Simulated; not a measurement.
# TeO2K2, PBEsol with spin-orbit coupling: a self-consistent calculation at fixed positions

Program: an electronic-structure code (development build), plane waves with its own PAW datasets. The cell is a known structure type with other elements put in, then strained and with its atoms displaced. It was generated, and needn't be a real material.

## Input

Lengths are in Å, energies in eV and positions fractional. Keys for the starting density, mixing and convergence are left out.

```yaml
crystal:
  lattice:
    - [-0.161806, 4.160916, 0.007239]
    - [4.172586, -0.161806, -0.001498]
    - [2.007759, 1.988103, -6.545669]
  atoms:
    - { symbol: Te, position: [0.972008, 0.095122, 0.979228] }
    - { symbol: O, position: [0.230591, 0.722085, 0.466397] }
    - { symbol: O, position: [0.739143, 0.253885, 0.481383] }
    - { symbol: K, position: [0.380672, 0.316631, 0.282839] }
    - { symbol: K, position: [0.709604, 0.669909, 0.680903] }
kpoints:
  mp_grid: { grid: [5, 5, 3], shift: [0.0, 0.5, 0.5] }
magnetization:
  noncollinear: true
  spin_orbit: true
scf:
  occupations: { method: gaussian, width: 0.0302 }
hamiltonian:
  pseudopotentials: { kind: paw_fr }
  xc: pbesol
basis:
  ecutwfc: 420
```

## Result

- Free energy: -11051.9182 eV per cell, -2210.3836 eV per atom (its zero depends on the PAW datasets)
- Energy extrapolated to zero smearing: -11051.9155 eV per cell
- Valence electrons: 46
- k-points at the start of the run: 38
- Spin: spinor wavefunctions, with every site's spin moment under 0.01 μB

Electrons near each atom are the smooth valence density's integral over a sphere (radii in Å: Te 1.40, O 0.95, K 1.40). The spheres may overlap, only waves up to 11 Å⁻¹ are summed, and the values aren't ionic charges.

| Atom | Electrons |
|---|---|
| Te 1 | 13.89 |
| O 2 | 5.32 |
| O 3 | 5.31 |
| K 4 | 8.04 |
| K 5 | 8.03 |

Long-wave Fourier components of the smooth valence density, as its integral over the cell times exp(-iG·r), in electrons:

| h k l | d, Å | Re | Im |
|---|---|---|---|
| 0 0 1 | 6.548 | -2.33 | -0.62 |
| 0 1 1 | 3.968 | 2.89 | -6.18 |
| 0 1 0 | 3.967 | 2.86 | -6.76 |
| 1 0 0 | 3.961 | 5.33 | 3.81 |
| 1 0 1 | 3.954 | 2.07 | 4.61 |
| 0 0 2 | 3.274 | 9.88 | 3.59 |
| 1 -1 0 | 3.061 | 7.61 | 3.16 |
| 0 1 2 | 3.014 | 16.0 | -1.36 |
| 1 0 -1 | 3.014 | 18.7 | -3.41 |
| 0 1 -1 | 3.012 | 17.5 | -7.04 |
| 1 0 2 | 3.003 | 18.8 | 3.89 |
| 1 1 1 | 2.832 | 9.71 | -6.46 |
| 1 -1 -1 | 2.776 | 13.0 | 4.97 |
| 1 -1 1 | 2.770 | 9.94 | 9.06 |

A later search on this cell and these settings reached a state 129 meV per atom lower, so the state above isn't the ground state.
